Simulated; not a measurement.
# ThPb, HSE06 with spin-orbit coupling: a self-consistent calculation at fixed positions

Program: an electronic-structure code (development build), plane waves with its own PAW datasets. The cell matches entry 2310170 of the Crystallography Open Database, at 0.980 times its volume per atom.

## Input

Lengths are in Å, energies in eV and positions fractional. Keys for the starting density, mixing and convergence are left out.

```yaml
crystal:
  lattice:
    - [4.514768, 0.0, 0.0]
    - [0.0, 4.514768, 0.0]
    - [0.0, 0.0, 5.606458]
  atoms:
    - { symbol: Th, position: [0.5, 0.5, 0.5] }
    - { symbol: Pb, position: [0.0, 0.0, 0.0] }
kpoints:
  mp_grid: { grid: [2, 2, 2], shift: [0, 0, 0] }
magnetization:
  noncollinear: true
  spin_orbit: true
scf:
  occupations: { method: fermi_dirac }
hamiltonian:
  pseudopotentials: { kind: paw_fr }
  xc: hse06
basis:
  ecutwfc: 420
```

## Result

The hybrid ran on the mesh above. Its free energy and density were then corrected to a 4×4×3 mesh, by adding the change that a PBE run showed between the two meshes.

- Free energy: -25186.5133 eV per cell, -12593.2566 eV per atom (its zero depends on the PAW datasets)
- Valence electrons: 26
- k-points at the start of the run: 6
- Spin: spinor wavefunctions, with every site's spin moment under 0.01 μB

Electrons near each atom are the smooth valence density's integral over a sphere (radii in Å: Th 1.40, Pb 1.40). The spheres may overlap, only waves up to 11 Å⁻¹ are summed, and the values aren't ionic charges.

| Atom | Electrons |
|---|---|
| Th 1 | 8.19 |
| Pb 2 | 11.88 |

Long-wave Fourier components of the smooth valence density, as its integral over the cell times exp(-iG·r), in electrons:

| h k l | d, Å | Re | Im |
|---|---|---|---|
| 0 0 1 | 5.606 | 3.32 | 0.00 |
| 0 1 0 | 4.515 | 3.74 | 0.00 |
| 1 0 0 | 4.515 | 3.74 | 0.00 |
| 0 1 1 | 3.516 | 13.4 | 0.00 |
| 0 1 -1 | 3.516 | 13.4 | 0.00 |
| 1 0 1 | 3.516 | 13.4 | 0.00 |
| 1 0 -1 | 3.516 | 13.4 | 0.00 |
| 1 1 0 | 3.192 | 11.9 | 0.00 |
| 1 -1 0 | 3.192 | 11.9 | 0.00 |
| 0 0 2 | 2.803 | 10.3 | 0.00 |
| 1 1 1 | 2.774 | 3.73 | 0.00 |
| 1 1 -1 | 2.774 | 3.73 | 0.00 |
| 1 -1 1 | 2.774 | 3.73 | 0.00 |
| 1 -1 -1 | 2.774 | 3.73 | 0.00 |

This state isn't known to be the ground state.
